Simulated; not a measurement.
# Mg2Fe4O8, PBE: a self-consistent calculation at fixed positions

Program: an electronic-structure code (development build), plane waves with its own PAW datasets. The cell is a slab in vacuum. It was generated, and needn't be a real material.

## Input

Lengths are in Å, energies in eV and positions fractional. Keys for the starting density, mixing and convergence are left out.

```yaml
crystal:
  lattice:
    - [5.918672, 0.0, 0.0]
    - [2.80158, 5.107696, 0.0]
    - [0.0, 0.0, 16.835333]
  atoms:
    - { symbol: Mg, position: [0.237727, 0.320286, 0.244627] }
    - { symbol: Mg, position: [0.300465, 0.246914, 0.02202] }
    - { symbol: Fe, position: [0.760391, 0.796709, 0.132923] }
    - { symbol: Fe, position: [0.260675, 0.762942, 0.133837] }
    - { symbol: Fe, position: [0.957371, 0.950564, 0.271499] }
    - { symbol: Fe, position: [0.779761, 0.270468, 0.127652] }
    - { symbol: O, position: [0.42572, 0.453128, 0.062533] }
    - { symbol: O, position: [0.574244, 0.120191, 0.193059] }
    - { symbol: O, position: [0.618777, 0.610712, 0.196737] }
    - { symbol: O, position: [0.059977, 0.625515, 0.19504] }
    - { symbol: O, position: [0.914716, 0.461746, 0.056894] }
    - { symbol: O, position: [0.125163, 0.092439, 0.203233] }
    - { symbol: O, position: [0.450316, 0.916042, 0.050889] }
    - { symbol: O, position: [0.937415, 0.91266, 0.057888] }
kpoints:
  mp_grid: { grid: [4, 4, 1], shift: [0.0, 0.5, 0.0] }
magnetization:
  spin_polarized: false
scf:
  occupations: { method: fermi_dirac }
  lower_state_search: "off"
hamiltonian:
  pseudopotentials: { kind: paw }
  xc: pbe
basis:
  ecutwfc: 420
```

## Result

- Free energy: -26298.8052 eV per cell, -1878.4861 eV per atom (its zero depends on the PAW datasets)
- Energy extrapolated to zero smearing: -26298.3712 eV per cell
- Valence electrons: 132
- k-points at the start of the run: 8
- Spin: not polarised

Electrons near each atom are the smooth valence density's integral over a sphere (radii in Å: Mg 1.40, Fe 1.40, O 0.95). The spheres may overlap, only waves up to 11 Å⁻¹ are summed, and the values aren't ionic charges.

| Atom | Electrons |
|---|---|
| Mg 1 | 9.97 |
| Mg 2 | 10.04 |
| Fe 3 | 16.29 |
| Fe 4 | 15.76 |
| Fe 5 | 15.33 |
| Fe 6 | 15.55 |
| O 7 | 5.58 |
| O 8 | 5.59 |
| O 9 | 5.51 |
| O 10 | 5.72 |
| O 11 | 5.49 |
| O 12 | 5.64 |
| O 13 | 5.58 |
| O 14 | 5.47 |

Long-wave Fourier components of the smooth valence density, as the integral over the cell of the density times exp(-iG·r), in electrons:

| h k l | d, Å | Re | Im |
|---|---|---|---|
| 0 0 1 | 16.835 | 70.3 | -92.5 |
| 0 0 2 | 8.418 | -19.2 | -74.2 |
| 0 0 3 | 5.612 | -28.9 | -15.6 |
| 1 0 0 | 5.189 | 13.6 | 2.06 |
| 0 1 0 | 5.108 | 12.5 | 5.14 |
| 1 1 0 | 5.052 | 7.17 | 11.0 |
| 1 0 1 | 4.959 | 1.03 | -13.4 |
| 1 0 -1 | 4.959 | -7.43 | 17.1 |
| 0 1 1 | 4.888 | 6.44 | -9.41 |
| 0 1 -1 | 4.888 | -7.47 | 14.1 |
| 1 1 1 | 4.839 | 7.86 | -9.89 |
| 1 1 -1 | 4.839 | -10.9 | 11.2 |
| 1 0 2 | 4.417 | -6.03 | -0.27 |
| 1 0 -2 | 4.417 | -26.3 | -4.56 |

This state isn't known to be the ground state. Spin polarisation was switched off, and a magnetic state may lie much lower.
